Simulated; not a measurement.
# F6AgSn, PBE: a self-consistent calculation at fixed positions

Program: an electronic-structure code (development build), plane waves with its own PAW datasets. The cell is strained, with displaced atoms. It was generated, and needn't be a real material.

## Input

Lengths are in Å, energies in eV and positions fractional. Keys for the starting density, mixing and convergence are left out.

```yaml
crystal:
  lattice:
    - [5.122344, 0.038359, 0.112045]
    - [-2.455429, 4.689377, 0.037279]
    - [0.153353, -2.709243, 4.773182]
  atoms:
    - { symbol: F, position: [0.268875, 0.862916, 0.742045] }
    - { symbol: F, position: [0.755634, 0.14709, 0.26754] }
    - { symbol: F, position: [0.569379, 0.45906, 0.724626] }
    - { symbol: F, position: [0.429162, 0.56049, 0.28076] }
    - { symbol: F, position: [0.881093, 0.130339, 0.7498] }
    - { symbol: F, position: [0.140796, 0.869433, 0.275363] }
    - { symbol: Ag, position: [0.998452, 0.001721, 0.00132] }
    - { symbol: Sn, position: [0.491247, 0.000833, 0.503577] }
kpoints:
  mp_grid: { grid: [4, 4, 4], shift: [0.0, 0.0, 0.0] }
magnetization:
  spin_polarized: false
scf:
  occupations: { method: fermi_dirac, width: 0.0178 }
  lower_state_search: "off"
hamiltonian:
  pseudopotentials: { kind: paw }
  xc: pbe
basis:
  ecutwfc: 420
```

## Result

- Free energy: -18462.9143 eV per cell, -2307.8643 eV per atom (its zero depends on the PAW datasets)
- Energy extrapolated to zero smearing: -18462.9096 eV per cell
- Valence electrons: 75
- k-points at the start of the run: 36
- Spin: not polarised

Electrons near each atom are the smooth valence density's integral over a sphere (radii in Å: F 0.96, Ag 1.40, Sn 1.40). The spheres may overlap, only waves up to 11 Å⁻¹ are summed, and the values aren't ionic charges.

| Atom | Electrons |
|---|---|
| F 1 | 6.78 |
| F 2 | 6.75 |
| F 3 | 6.69 |
| F 4 | 6.71 |
| F 5 | 6.70 |
| F 6 | 6.76 |
| Ag 7 | 18.06 |
| Sn 8 | 13.06 |

Long-wave Fourier components of the smooth valence density, as its integral over the cell times exp(-iG·r), in electrons:

| h k l | d, Å | Re | Im |
|---|---|---|---|
| 0 0 1 | 4.820 | 0.81 | 0.25 |
| 1 0 0 | 4.465 | 1.69 | -1.02 |
| 0 1 -1 | 4.320 | 2.56 | -0.93 |
| 1 -1 0 | 4.240 | 3.39 | 0.83 |
| 0 1 0 | 4.137 | 28.9 | 0.28 |
| 1 -1 1 | 3.796 | 26.4 | 2.03 |
| 1 0 -1 | 3.662 | 26.3 | 1.75 |
| 1 0 1 | 2.991 | 20.0 | 0.41 |
| 1 -1 -1 | 2.796 | 15.9 | 0.46 |
| 0 1 -2 | 2.723 | 16.1 | -1.07 |
| 1 1 -1 | 2.691 | 7.67 | 1.32 |
| 1 -2 1 | 2.636 | 3.20 | 0.62 |
| 0 1 1 | 2.588 | 7.30 | -0.42 |
| 2 -1 0 | 2.555 | 1.45 | 2.63 |

This state isn't known to be the ground state.
